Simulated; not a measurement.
# Ag2S4Fe2, PBE: a self-consistent calculation at fixed positions

Program: an electronic-structure code (development build), plane waves with its own PAW datasets. The cell is strained, with displaced atoms. It was generated, and needn't be a real material.

## Input

Lengths are in Å, energies in eV and positions fractional. Keys for the starting density, mixing and convergence are left out.

```yaml
crystal:
  lattice:
    - [-0.005822, 5.771337, 0.037251]
    - [5.809967, -0.005822, 0.023392]
    - [2.880788, 2.848863, -5.236264]
  atoms:
    - { symbol: Ag, position: [0.999385, 0.995957, 0.98956] }
    - { symbol: Ag, position: [0.741435, 0.259891, 0.487438] }
    - { symbol: S, position: [0.384249, 0.421758, 0.739585] }
    - { symbol: S, position: [0.588504, 0.134931, 0.25202] }
    - { symbol: S, position: [0.873708, 0.83203, 0.750756] }
    - { symbol: S, position: [0.158585, 0.614794, 0.254288] }
    - { symbol: Fe, position: [0.499402, 0.49536, 0.992272] }
    - { symbol: Fe, position: [0.240848, 0.747707, 0.507719] }
kpoints:
  mp_grid: { grid: [4, 4, 4], shift: [0.5, 0.0, 0.0] }
magnetization:
  spin_polarized: false
scf:
  occupations: { method: fermi_dirac }
  lower_state_search: "off"
hamiltonian:
  pseudopotentials: { kind: paw }
  xc: pbe
basis:
  ecutwfc: 420
```

## Result

- Free energy: -27750.3981 eV per cell, -3468.7998 eV per atom (its zero depends on the PAW datasets)
- Energy extrapolated to zero smearing: -27750.2359 eV per cell
- Valence electrons: 94
- k-points at the start of the run: 32
- Spin: not polarised

Electrons near each atom are the smooth valence density's integral over a sphere (radii in Å: Ag 1.40, S 1.32, Fe 1.40). The spheres may overlap, only waves up to 11 Å⁻¹ are summed, and the values aren't ionic charges.

| Atom | Electrons |
|---|---|
| Ag 1 | 17.95 |
| Ag 2 | 18.02 |
| S 3 | 5.35 |
| S 4 | 5.32 |
| S 5 | 5.33 |
| S 6 | 5.28 |
| Fe 7 | 15.65 |
| Fe 8 | 15.59 |

Long-wave Fourier components of the smooth valence density, as its integral over the cell times exp(-iG·r), in electrons:

| h k l | d, Å | Re | Im |
|---|---|---|---|
| 0 0 1 | 5.266 | -0.43 | 1.13 |
| 0 1 0 | 5.105 | -1.11 | -0.82 |
| 1 0 0 | 5.089 | 0.61 | 1.08 |
| 0 1 1 | 5.070 | -0.40 | 1.43 |
| 1 0 1 | 5.034 | 2.84 | -0.24 |
| 1 -1 0 | 4.099 | 0.18 | -3.12 |
| 1 1 1 | 4.090 | 0.15 | 1.10 |
| 1 1 0 | 3.254 | 50.4 | 12.9 |
| 1 -1 -1 | 3.240 | 50.0 | -11.8 |
| 1 -1 1 | 3.229 | 49.8 | 14.5 |
| 1 1 2 | 3.207 | 49.5 | -5.94 |
| 1 0 -1 | 3.017 | 0.79 | -2.13 |
| 0 1 -1 | 3.016 | 5.27 | 1.74 |
| 0 1 2 | 2.994 | 4.38 | -1.29 |

This state isn't known to be the ground state.
